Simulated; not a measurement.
# Sm4In2Ge4Rh, r2SCAN +U: a self-consistent calculation at fixed positions

Program: an electronic-structure code (development build), plane waves with its own PAW datasets. The cell is a crystal's, with a point defect. It was generated, and needn't be a real material.

## Input

Lengths are in Å, energies in eV and positions fractional. Keys for the starting density, mixing and convergence are left out.

```yaml
crystal:
  lattice:
    - [7.310956, 0.180648, 0.223586]
    - [0.180648, 7.817453, 0.117579]
    - [0.129155, 0.06792, 4.229033]
  atoms:
    - { symbol: Sm, position: [0.20288, 0.692523, 0.517204] }
    - { symbol: Sm, position: [0.302224, 0.175046, 0.504374] }
    - { symbol: Sm, position: [0.82993, 0.315909, 0.484711] }
    - { symbol: Sm, position: [0.694613, 0.833055, 0.433627] }
    - { symbol: In, position: [0.033961, 0.030763, 0.961717] }
    - { symbol: In, position: [0.473608, 0.458937, 0.002554] }
    - { symbol: Ge, position: [0.385961, 0.881302, 0.996268] }
    - { symbol: Ge, position: [0.129674, 0.399995, 0.004992] }
    - { symbol: Ge, position: [0.64457, 0.132607, 0.948167] }
    - { symbol: Ge, position: [0.87121, 0.62497, 0.040355] }
    - { symbol: Rh, position: [0.533925, 0.54464, 0.496508] }
kpoints:
  mp_grid: { grid: [3, 3, 4], shift: [0.5, 0.0, 0.0] }
magnetization:
  spin_polarized: false
scf:
  occupations: { method: fermi_dirac }
hamiltonian:
  pseudopotentials: { kind: paw }
  xc: r2scan
  hubbard:
    projectors: all-electron-ortho-atomic
    sites:
      - { species: Rh, l: d, u_eff: 0.57 }
      - { species: Sm, l: f, u_eff: 3.5 }
basis:
  ecutwfc: 500
```

## Result

- Free energy: -67863.2277 eV per cell, -6169.3843 eV per atom (its zero depends on the PAW datasets)
- Energy extrapolated to zero smearing: -67863.0660 eV per cell
- Valence electrons: 163
- k-points at the start of the run: 19
- Spin: not polarised

Electrons near each atom are the smooth valence density's integral over a sphere (radii in Å: Sm 1.40, In 1.40, Ge 1.40, Rh 1.40). The spheres may overlap, only waves up to 11 Å⁻¹ are summed, and the values aren't ionic charges.

| Atom | Electrons |
|---|---|
| Sm 1 | 13.86 |
| Sm 2 | 13.85 |
| Sm 3 | 13.88 |
| Sm 4 | 13.95 |
| In 5 | 11.54 |
| In 6 | 12.13 |
| Ge 7 | 13.03 |
| Ge 8 | 13.20 |
| Ge 9 | 13.05 |
| Ge 10 | 13.05 |
| Rh 11 | 16.97 |

Eigenvalues of the Hubbard occupation matrices (for one spin):

- Sm 1 4f: 0.00 0.01 0.01 0.01 0.88 0.96 0.97
- Sm 2 4f: 0.00 0.00 0.00 0.01 0.93 0.95 0.96
- Sm 3 4f: 0.00 0.01 0.01 0.01 0.92 0.95 0.95
- Sm 4 4f: 0.00 0.01 0.01 0.01 0.92 0.94 0.96
- Rh 11 4d: 0.82 0.84 0.87 0.88 0.90

Long-wave Fourier components of the smooth valence density, as its integral over the cell times exp(-iG·r), in electrons:

| h k l | d, Å | Re | Im |
|---|---|---|---|
| 0 1 0 | 7.808 | -13.7 | -0.22 |
| 1 0 0 | 7.295 | -13.8 | -0.63 |
| 1 1 0 | 5.458 | 1.61 | -6.90 |
| 1 -1 0 | 5.211 | 1.78 | 3.53 |
| 0 0 1 | 4.222 | 5.67 | -1.61 |
| 0 2 0 | 3.904 | 3.55 | -4.87 |
| 0 1 1 | 3.759 | 15.7 | -0.51 |
| 1 0 1 | 3.753 | 16.8 | -4.30 |
| 0 1 -1 | 3.670 | 2.44 | -10.9 |
| 2 0 0 | 3.647 | -4.78 | -3.09 |
| 1 0 -1 | 3.562 | 4.84 | -2.66 |
| 1 2 0 | 3.510 | -6.15 | -4.07 |
| 1 1 1 | 3.450 | -13.3 | 17.6 |
| 1 -2 0 | 3.377 | -12.4 | -0.81 |

This state isn't known to be the ground state.
